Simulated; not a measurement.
# Ba4Nb4Ho2H4, r2SCAN: a self-consistent calculation at fixed positions

Program: an electronic-structure code (development build), plane waves with its own PAW datasets. The cell is a stack of two films. It was generated, and needn't be a real material.

## Input

Lengths are in Å, energies in eV and positions fractional. Keys for the starting density, mixing and convergence are left out.

```yaml
crystal:
  lattice:
    - [4.031549, -0.00084, 0.003056]
    - [-2.016502, 3.495464, 0.00722]
    - [0.017282, 0.057127, 22.803227]
  atoms:
    - { symbol: Ba, position: [0.150281, 0.962307, 0.041312] }
    - { symbol: Ba, position: [0.859226, 0.272727, 0.23164] }
    - { symbol: Ba, position: [0.529569, 0.63487, 0.42062] }
    - { symbol: Ba, position: [0.148035, 0.902459, 0.612519] }
    - { symbol: Nb, position: [0.526948, 0.636997, 0.139714] }
    - { symbol: Nb, position: [0.166571, 0.928192, 0.341456] }
    - { symbol: Nb, position: [0.847624, 0.261918, 0.512784] }
    - { symbol: Nb, position: [0.482985, 0.594831, 0.707077] }
    - { symbol: Ho, position: [0.154414, 0.754272, 0.816079] }
    - { symbol: Ho, position: [0.900422, 0.116929, 0.928566] }
    - { symbol: H, position: [0.920133, 0.144441, 0.849898] }
    - { symbol: H, position: [0.580528, 0.479725, 0.952176] }
    - { symbol: H, position: [0.576497, 0.47103, 0.792101] }
    - { symbol: H, position: [0.234675, 0.827628, 0.898779] }
kpoints:
  mp_grid: { grid: [5, 5, 1], shift: [0.0, 0.5, 0.0] }
magnetization:
  spin_polarized: false
scf:
  occupations: { method: fermi_dirac }
  lower_state_search: standard
hamiltonian:
  pseudopotentials: { kind: paw }
  xc: r2scan
basis:
  ecutwfc: 500
```

## Result

- Free energy: -64819.0982 eV per cell, -4629.9356 eV per atom (its zero depends on the PAW datasets)
- Energy extrapolated to zero smearing: -64818.4742 eV per cell
- Valence electrons: 138
- k-points at the start of the run: 13
- Spin: not polarised

Electrons near each atom are the smooth valence density's integral over a sphere (radii in Å: Ba 1.40, Nb 1.40, Ho 1.40, H 0.66). The spheres may overlap, only waves up to 11 Å⁻¹ are summed, and the values aren't ionic charges.

| Atom | Electrons |
|---|---|
| Ba 1 | 7.53 |
| Ba 2 | 7.52 |
| Ba 3 | 7.67 |
| Ba 4 | 7.54 |
| Nb 5 | 11.17 |
| Nb 6 | 11.20 |
| Nb 7 | 11.13 |
| Nb 8 | 11.07 |
| Ho 9 | 18.96 |
| Ho 10 | 19.09 |
| H 11 | 0.75 |
| H 12 | 0.65 |
| H 13 | 0.67 |
| H 14 | 0.72 |

Long-wave Fourier components of the smooth valence density, as its integral over the cell times exp(-iG·r), in electrons:

| h k l | d, Å | Re | Im |
|---|---|---|---|
| 0 0 1 | 22.803 | 9.26 | 12.9 |
| 0 0 2 | 11.402 | -1.41 | 16.4 |
| 0 0 3 | 7.601 | -10.1 | 1.94 |
| 0 0 4 | 5.701 | -8.06 | 2.89 |
| 0 0 5 | 4.561 | -4.44 | 12.8 |
| 0 0 6 | 3.800 | 7.60 | 6.20 |
| 0 1 0 | 3.495 | 9.98 | 13.1 |
| 1 -1 0 | 3.493 | -0.78 | 7.99 |
| 1 0 0 | 3.492 | 16.5 | -5.91 |
| 0 1 1 | 3.457 | -0.35 | 1.15 |
| 1 0 1 | 3.453 | 16.6 | 8.81 |
| 1 -1 -1 | 3.453 | 5.70 | 15.9 |
| 0 1 -1 | 3.452 | 17.8 | 1.62 |
| 1 -1 1 | 3.452 | 4.34 | 1.22 |

This state isn't known to be the ground state.
